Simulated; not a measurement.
# Zr2Si4, PBE0: a self-consistent calculation at fixed positions

Program: an electronic-structure code (development build), plane waves with its own PAW datasets. The cell matches entry 1010265 of the Crystallography Open Database, at 1.033 times its volume per atom.

## Input

Lengths are in Å, energies in eV and positions fractional. Keys for the starting density, mixing and convergence are left out.

```yaml
crystal:
  lattice:
    - [3.760873, 0.0, 0.0]
    - [1.880436, -7.385262, 0.0]
    - [0.0, 0.0, -3.710323]
  atoms:
    - { symbol: Zr, position: [0.106, 0.788, 0.75] }
    - { symbol: Zr, position: [0.894, 0.212, 0.25] }
    - { symbol: Si, position: [0.75, 0.5, 0.75] }
    - { symbol: Si, position: [0.25, 0.5, 0.25] }
    - { symbol: Si, position: [0.355, 0.29, 0.75] }
    - { symbol: Si, position: [0.645, 0.71, 0.25] }
kpoints:
  mp_grid: { grid: [3, 2, 3], shift: [0, 0, 0] }
magnetization:
  spin_polarized: false
scf:
  occupations: { method: cold, width: 0.1483 }
hamiltonian:
  pseudopotentials: { kind: paw }
  xc: pbe0
basis:
  ecutwfc: 420
```

## Result

The hybrid ran on the mesh above. Its free energy and density were then corrected to a 5×3×5 mesh, by adding the change that a PBE run showed between the two meshes.

- Free energy: -10916.4446 eV per cell, -1819.4074 eV per atom (its zero depends on the PAW datasets)
- Valence electrons: 40
- k-points at the start of the run: 8
- Spin: not polarised

Electrons near each atom are the smooth valence density's integral over a sphere (radii in Å: Zr 1.40, Si 1.40). The spheres may overlap, only waves up to 11 Å⁻¹ are summed, and the values aren't ionic charges.

| Atom | Electrons |
|---|---|
| Zr 1 | 10.13 |
| Zr 2 | 10.13 |
| Si 3 | 3.96 |
| Si 4 | 3.96 |
| Si 5 | 3.83 |
| Si 6 | 3.83 |

Long-wave Fourier components of the smooth valence density, as its integral over the cell times exp(-iG·r), in electrons:

| h k l | d, Å | Re | Im |
|---|---|---|---|
| 0 1 0 | 7.385 | -3.17 | 0.00 |
| 0 2 0 | 3.693 | -12.7 | 0.00 |
| 1 0 0 | 3.645 | 9.17 | 0.00 |
| 1 1 0 | 3.645 | 9.17 | 0.00 |
| 0 1 1 | 3.315 | -10.1 | 0.00 |
| 0 1 -1 | 3.315 | 10.1 | 0.00 |
| 1 2 0 | 2.989 | -3.13 | 0.00 |
| 1 -1 0 | 2.989 | -3.13 | 0.00 |
| 0 2 1 | 2.617 | -4.87 | 0.00 |
| 0 2 -1 | 2.617 | 4.87 | 0.00 |
| 1 0 1 | 2.600 | 5.75 | 0.00 |
| 1 0 -1 | 2.600 | -5.75 | 0.00 |
| 1 1 1 | 2.600 | -5.75 | 0.00 |
| 1 1 -1 | 2.600 | 5.75 | 0.00 |

This state isn't known to be the ground state.
